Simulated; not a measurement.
# K2MnSe2O6, r2SCAN: a self-consistent calculation at fixed positions

Program: an electronic-structure code (development build), plane waves with its own PAW datasets. The cell is a slab in vacuum. It was generated, and needn't be a real material.

## Input

Lengths are in Å, energies in eV and positions fractional. Keys for the starting density, mixing and convergence are left out.

```yaml
crystal:
  lattice:
    - [5.519869, 0.0, 0.0]
    - [0.186607, 9.21886, 0.0]
    - [0.0, 0.0, 11.951982]
  atoms:
    - { symbol: K, position: [0.668979, 0.536649, 0.041362] }
    - { symbol: K, position: [0.690846, 0.20395, 0.166379] }
    - { symbol: Mn, position: [0.198937, 0.85829, 0.108876] }
    - { symbol: Se, position: [0.169057, 0.552212, 0.249546] }
    - { symbol: Se, position: [0.694687, 0.798942, 0.254423] }
    - { symbol: O, position: [0.988597, 0.43942, 0.260113] }
    - { symbol: O, position: [0.42746, 0.446047, 0.250718] }
    - { symbol: O, position: [0.174768, 0.624802, 0.120638] }
    - { symbol: O, position: [0.941094, 0.898676, 0.255468] }
    - { symbol: O, position: [0.179466, 0.110337, 0.090134] }
    - { symbol: O, position: [0.483987, 0.912093, 0.23646] }
kpoints:
  mp_grid: { grid: [3, 2, 1], shift: [0.0, 0.0, 0.0] }
magnetization:
  spin_polarized: false
scf:
  occupations: { method: gaussian, width: 0.2579 }
  lower_state_search: "off"
hamiltonian:
  pseudopotentials: { kind: paw }
  xc: r2scan
basis:
  ecutwfc: 500
```

## Result

- Free energy: -21343.9807 eV per cell, -1940.3619 eV per atom (its zero depends on the PAW datasets)
- Energy extrapolated to zero smearing: -21343.8054 eV per cell
- Valence electrons: 101
- k-points at the start of the run: 4
- Spin: not polarised

Electrons near each atom are the smooth valence density's integral over a sphere (radii in Å: K 1.40, Mn 1.40, Se 1.40, O 0.95). The spheres may overlap, only waves up to 11 Å⁻¹ are summed, and the values aren't ionic charges.

| Atom | Electrons |
|---|---|
| K 1 | 7.79 |
| K 2 | 7.79 |
| Mn 3 | 13.82 |
| Se 4 | 18.02 |
| Se 5 | 16.79 |
| O 6 | 6.10 |
| O 7 | 5.71 |
| O 8 | 5.79 |
| O 9 | 5.73 |
| O 10 | 5.33 |
| O 11 | 5.87 |

Long-wave Fourier components of the smooth valence density, as its integral over the cell times exp(-iG·r), in electrons:

| h k l | d, Å | Re | Im |
|---|---|---|---|
| 0 0 1 | 11.952 | 32.3 | -81.0 |
| 0 1 0 | 9.219 | -7.29 | 26.8 |
| 0 1 1 | 7.300 | 24.4 | 11.8 |
| 0 1 -1 | 7.300 | -20.5 | -0.02 |
| 0 0 2 | 5.976 | -42.7 | -33.2 |
| 1 0 0 | 5.519 | 5.30 | -9.56 |
| 0 1 2 | 5.015 | 11.7 | -21.0 |
| 0 1 -2 | 5.015 | 1.20 | -6.91 |
| 1 0 1 | 5.010 | -4.64 | -13.4 |
| 1 0 -1 | 5.010 | 8.00 | -4.16 |
| 1 1 0 | 4.778 | 1.30 | 8.23 |
| 1 -1 0 | 4.694 | -7.61 | 3.20 |
| 0 2 0 | 4.609 | 10.7 | 11.1 |
| 1 1 1 | 4.437 | 27.9 | -3.51 |

This state isn't known to be the ground state.
